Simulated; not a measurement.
# RbO8AuSe, r2SCAN: a self-consistent calculation at fixed positions

Program: an electronic-structure code (development build), plane waves with its own PAW datasets. The cell is a crystal's, with a point defect. It was generated, and needn't be a real material.

## Input

Lengths are in Å, energies in eV and positions fractional. Keys for the starting density, mixing and convergence are left out.

```yaml
crystal:
  lattice:
    - [-0.030909, 5.22883, -0.030672]
    - [5.345878, -2.646311, 0.018157]
    - [3.250997, 0.019369, -6.555236]
  atoms:
    - { symbol: Rb, position: [0.510679, 0.999474, 0.503578] }
    - { symbol: O, position: [0.674561, 0.345311, 0.07107] }
    - { symbol: O, position: [0.323788, 0.644901, 0.927616] }
    - { symbol: Au, position: [0.0009, 0.001035, 0.004304] }
    - { symbol: O, position: [0.377672, 0.237787, 0.786152] }
    - { symbol: O, position: [0.142158, 0.766095, 0.205525] }
    - { symbol: O, position: [0.625445, 0.767576, 0.209136] }
    - { symbol: O, position: [0.85797, 0.239033, 0.785065] }
    - { symbol: Se, position: [0.30204, 0.617588, 0.147925] }
    - { symbol: O, position: [0.854274, 0.709596, 0.667575] }
    - { symbol: O, position: [0.146414, 0.280641, 0.336623] }
kpoints:
  mp_grid: { grid: [4, 4, 3], shift: [0.0, 0.5, 0.5] }
magnetization:
  spin_polarized: false
scf:
  occupations: { method: fermi_dirac }
hamiltonian:
  pseudopotentials: { kind: paw }
  xc: r2scan
total_charge: -2
basis:
  ecutwfc: 500
```

## Result

- Free energy: -26435.7315 eV per cell, -2403.2483 eV per atom (its zero depends on the PAW datasets)
- Energy extrapolated to zero smearing: -26435.4607 eV per cell
- Valence electrons: 94
- k-points at the start of the run: 24
- Spin: not polarised

Electrons near each atom are the smooth valence density's integral over a sphere (radii in Å: Rb 1.40, O 0.95, Au 1.40, Se 1.40). The spheres may overlap, only waves up to 11 Å⁻¹ are summed, and the values aren't ionic charges.

| Atom | Electrons |
|---|---|
| Rb 1 | 7.50 |
| O 2 | 5.30 |
| O 3 | 5.91 |
| Au 4 | 18.17 |
| O 5 | 5.40 |
| O 6 | 5.94 |
| O 7 | 5.88 |
| O 8 | 5.38 |
| Se 9 | 18.50 |
| O 10 | 5.26 |
| O 11 | 5.72 |

Long-wave Fourier components of the smooth valence density, as its integral over the cell times exp(-iG·r), in electrons:

| h k l | d, Å | Re | Im |
|---|---|---|---|
| 0 0 1 | 6.557 | 28.1 | -11.3 |
| 0 1 1 | 5.080 | 14.2 | 12.4 |
| 0 1 0 | 4.776 | 5.05 | 8.27 |
| 1 -1 0 | 4.617 | 4.84 | 12.1 |
| 1 0 0 | 4.556 | 5.55 | -11.8 |
| 1 0 1 | 4.204 | -3.11 | -4.78 |
| 1 -1 -1 | 4.200 | -3.60 | 3.12 |
| 0 1 2 | 3.531 | 34.9 | 4.77 |
| 1 -1 1 | 3.457 | 19.5 | 8.89 |
| 1 0 -1 | 3.404 | 20.5 | -9.25 |
| 0 0 2 | 3.278 | -1.33 | -12.0 |
| 0 1 -1 | 3.237 | -13.2 | -0.84 |
| 1 0 2 | 2.995 | 6.42 | 5.51 |
| 1 -1 -2 | 2.975 | 6.65 | -6.38 |

This state isn't known to be the ground state.
